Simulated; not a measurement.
# CsBi, a composed functional: a self-consistent calculation at fixed positions

Program: an electronic-structure code (development build), plane waves with its own PAW datasets. The cell is a known structure type with other elements put in, at an estimated volume. It was generated, and needn't be a real material.

## Input

Lengths are in Å, energies in eV and positions fractional. Keys for the starting density, mixing and convergence are left out.

```yaml
crystal:
  lattice:
    - [0.0, 3.507324, 3.507324]
    - [3.507324, 0.0, 3.507324]
    - [3.507324, 3.507324, 0.0]
  atoms:
    - { symbol: Cs, position: [0.0, 0.0, 0.0] }
    - { symbol: Bi, position: [0.5, 0.5, 0.5] }
kpoints:
  mp_grid: { grid: [5, 5, 5], shift: [0.0, 0.0, 0.0] }
magnetization:
  spin_polarized: false
scf:
  occupations: { method: fermi_dirac }
  lower_state_search: "off"
hamiltonian:
  pseudopotentials: { kind: paw }
  xc: { exchange: { slater: 0.84, b88: 0.16 }, correlation: lda }
basis:
  ecutwfc: 420
```

## Result

- Free energy: -17702.7489 eV per cell, -8851.3745 eV per atom (its zero depends on the PAW datasets)
- Energy extrapolated to zero smearing: -17702.6738 eV per cell
- Valence electrons: 24
- k-points at the start of the run: 10
- Spin: not polarised

Electrons near each atom are the smooth valence density's integral over a sphere (radii in Å: Cs 1.40, Bi 1.40). The spheres may overlap, only waves up to 11 Å⁻¹ are summed, and the values aren't ionic charges.

| Atom | Electrons |
|---|---|
| Cs 1 | 6.72 |
| Bi 2 | 12.86 |

Long-wave Fourier components of the smooth valence density, as its integral over the cell times exp(-iG·r), in electrons:

| h k l | d, Å | Re | Im |
|---|---|---|---|
| 0 0 1 | 4.050 | -5.55 | 0.00 |
| 0 1 0 | 4.050 | -5.55 | 0.00 |
| 1 0 0 | 4.050 | -5.55 | 0.00 |
| 1 1 1 | 4.050 | -5.55 | 0.00 |
| 0 1 1 | 3.507 | 13.1 | 0.00 |
| 1 0 1 | 3.507 | 13.1 | 0.00 |
| 1 1 0 | 3.507 | 13.1 | 0.00 |
| 0 1 -1 | 2.480 | 8.00 | 0.00 |
| 1 0 -1 | 2.480 | 8.00 | 0.00 |
| 1 1 2 | 2.480 | 8.00 | 0.00 |
| 1 2 1 | 2.480 | 8.00 | 0.00 |
| 1 -1 0 | 2.480 | 8.00 | 0.00 |
| 2 1 1 | 2.480 | 8.00 | 0.00 |
| 0 1 2 | 2.115 | -3.90 | 0.00 |

This state isn't known to be the ground state.
